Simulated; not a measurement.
# VF3K, revPBE0: a self-consistent calculation at fixed positions

Program: an electronic-structure code (development build), plane waves with its own PAW datasets. The cell matches entry 4344527 of the Crystallography Open Database, at 1.026 times its volume per atom.

## Input

Lengths are in Å, energies in eV and positions fractional. Keys for the starting density, mixing and convergence are left out.

```yaml
crystal:
  lattice:
    - [4.166369, 0.0, 0.0]
    - [0.0, 4.166369, 0.0]
    - [0.0, 0.0, 4.166369]
  atoms:
    - { symbol: V, position: [0.5, 0.5, 0.5], spin: 2.0 }
    - { symbol: F, position: [0.5, 0.5, 0.0], spin: 0.0 }
    - { symbol: F, position: [0.0, 0.5, 0.5], spin: 0.0 }
    - { symbol: F, position: [0.5, 0.0, 0.5], spin: 0.0 }
    - { symbol: K, position: [0.0, 0.0, 0.0], spin: 0.0 }
kpoints:
  mp_grid: { grid: [4, 4, 4], shift: [0, 0, 0] }
magnetization:
  spin_polarized: true
scf:
  occupations: { method: fermi_dirac }
hamiltonian:
  pseudopotentials: { kind: paw }
  xc: revpbe0
basis:
  ecutwfc: 420
```

## Result

- Free energy: -6889.8785 eV per cell, -1377.9757 eV per atom (its zero depends on the PAW datasets)
- Energy extrapolated to zero smearing: -6889.8785 eV per cell
- Valence electrons: 43
- k-points at the start of the run: 10
- Spin: collinear
- Total spin moment of the cell: about 3.0 μB

Electrons near each atom are the smooth valence density's integral over a sphere (radii in Å: V 1.40, F 0.96, K 1.40). The spheres may overlap, only waves up to 11 Å⁻¹ are summed, and the values aren't ionic charges. The spin moments are the program's own, from other spheres that don't overlap.

| Atom | Electrons | Spin moment, μB |
|---|---|---|
| V 1 | 12.24 | 2.29 |
| F 2 | 6.78 | 0.02 |
| F 3 | 6.78 | 0.02 |
| F 4 | 6.78 | 0.02 |
| K 5 | 7.82 | 0.00 |

Long-wave Fourier components of the smooth valence density, as its integral over the cell times exp(-iG·r), in electrons:

| h k l | d, Å | Re | Im |
|---|---|---|---|
| 0 0 1 | 4.166 | -9.89 | 0.00 |
| 0 1 0 | 4.166 | -9.89 | 0.00 |
| 1 0 0 | 4.166 | -9.89 | 0.00 |
| 0 1 1 | 2.946 | 7.75 | 0.00 |
| 0 1 -1 | 2.946 | 7.75 | 0.00 |
| 1 0 1 | 2.946 | 7.75 | 0.00 |
| 1 0 -1 | 2.946 | 7.75 | 0.00 |
| 1 1 0 | 2.946 | 7.75 | 0.00 |
| 1 -1 0 | 2.946 | 7.75 | 0.00 |
| 1 1 1 | 2.405 | 11.3 | 0.00 |
| 1 1 -1 | 2.405 | 11.3 | 0.00 |
| 1 -1 1 | 2.405 | 11.3 | 0.00 |
| 1 -1 -1 | 2.405 | 11.3 | 0.00 |
| 0 0 2 | 2.083 | 21.9 | 0.00 |

This state isn't known to be the ground state. A hybrid can settle in a wrong state on a partly filled d or f shell, so these values are doubtful.
